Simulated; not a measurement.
# O8Zn4Sr4, PBE: a self-consistent calculation at fixed positions

Program: an electronic-structure code (development build), plane waves with its own PAW datasets. The cell matches entry 1540012 of the Crystallography Open Database, at 0.982 times its volume per atom.

## Input

Lengths are in Å, energies in eV and positions fractional. Keys for the starting density, mixing and convergence are left out.

```yaml
crystal:
  lattice:
    - [3.329671, 0.0, 0.0]
    - [0.0, 5.80456, 0.0]
    - [0.0, 0.0, 11.301001]
  atoms:
    - { symbol: O, position: [0.25, 0.249, 0.461] }
    - { symbol: O, position: [0.75, 0.251, 0.961] }
    - { symbol: O, position: [0.75, 0.751, 0.539] }
    - { symbol: O, position: [0.25, 0.749, 0.039] }
    - { symbol: Zn, position: [0.25, 0.796, 0.631] }
    - { symbol: Zn, position: [0.75, 0.704, 0.131] }
    - { symbol: Zn, position: [0.75, 0.204, 0.369] }
    - { symbol: Zn, position: [0.25, 0.296, 0.869] }
    - { symbol: O, position: [0.25, 0.046, 0.745] }
    - { symbol: O, position: [0.75, 0.454, 0.245] }
    - { symbol: O, position: [0.75, 0.954, 0.255] }
    - { symbol: O, position: [0.25, 0.546, 0.755] }
    - { symbol: Sr, position: [0.25, 0.189, 0.131] }
    - { symbol: Sr, position: [0.75, 0.311, 0.631] }
    - { symbol: Sr, position: [0.75, 0.811, 0.869] }
    - { symbol: Sr, position: [0.25, 0.689, 0.369] }
kpoints:
  mp_grid: { grid: [5, 3, 2], shift: [0.5, 0.0, 0.0] }
magnetization:
  spin_polarized: false
scf:
  occupations: { method: fermi_dirac }
  lower_state_search: "off"
hamiltonian:
  pseudopotentials: { kind: paw }
  xc: pbe
basis:
  ecutwfc: 420
```

## Result

- Free energy: -32005.7573 eV per cell, -2000.3598 eV per atom (its zero depends on the PAW datasets)
- Energy extrapolated to zero smearing: -32005.7573 eV per cell
- Valence electrons: 136
- k-points at the start of the run: 12
- Spin: not polarised

Electrons near each atom are the smooth valence density's integral over a sphere (radii in Å: O 0.95, Zn 1.40, Sr 1.40). The spheres may overlap, only waves up to 11 Å⁻¹ are summed, and the values aren't ionic charges.

| Atom | Electrons |
|---|---|
| O 1 | 5.65 |
| O 2 | 5.65 |
| O 3 | 5.65 |
| O 4 | 5.65 |
| Zn 5 | 11.89 |
| Zn 6 | 11.89 |
| Zn 7 | 11.89 |
| Zn 8 | 11.89 |
| O 9 | 5.70 |
| O 10 | 5.70 |
| O 11 | 5.70 |
| O 12 | 5.70 |
| Sr 13 | 8.14 |
| Sr 14 | 8.14 |
| Sr 15 | 8.14 |
| Sr 16 | 8.14 |

Long-wave Fourier components of the smooth valence density, as its integral over the cell times exp(-iG·r), in electrons:

| h k l | d, Å | Re | Im |
|---|---|---|---|
| 0 0 2 | 5.651 | -8.16 | 0.00 |
| 0 1 1 | 5.163 | -1.38 | 0.00 |
| 0 1 -1 | 5.163 | -1.38 | 0.00 |
| 0 1 2 | 4.049 | 23.0 | 0.00 |
| 0 1 -2 | 4.049 | -23.0 | 0.00 |
| 1 0 1 | 3.194 | 25.1 | 0.00 |
| 1 0 -1 | 3.194 | -25.1 | 0.00 |
| 0 1 3 | 3.160 | 3.44 | 0.00 |
| 0 1 -3 | 3.160 | 3.44 | 0.00 |
| 0 2 0 | 2.902 | -43.3 | 0.00 |
| 0 0 4 | 2.825 | -22.1 | 0.00 |
| 0 2 1 | 2.811 | -12.2 | 0.00 |
| 0 2 -1 | 2.811 | 12.2 | 0.00 |
| 1 1 1 | 2.798 | -14.9 | 0.00 |

This state isn't known to be the ground state.
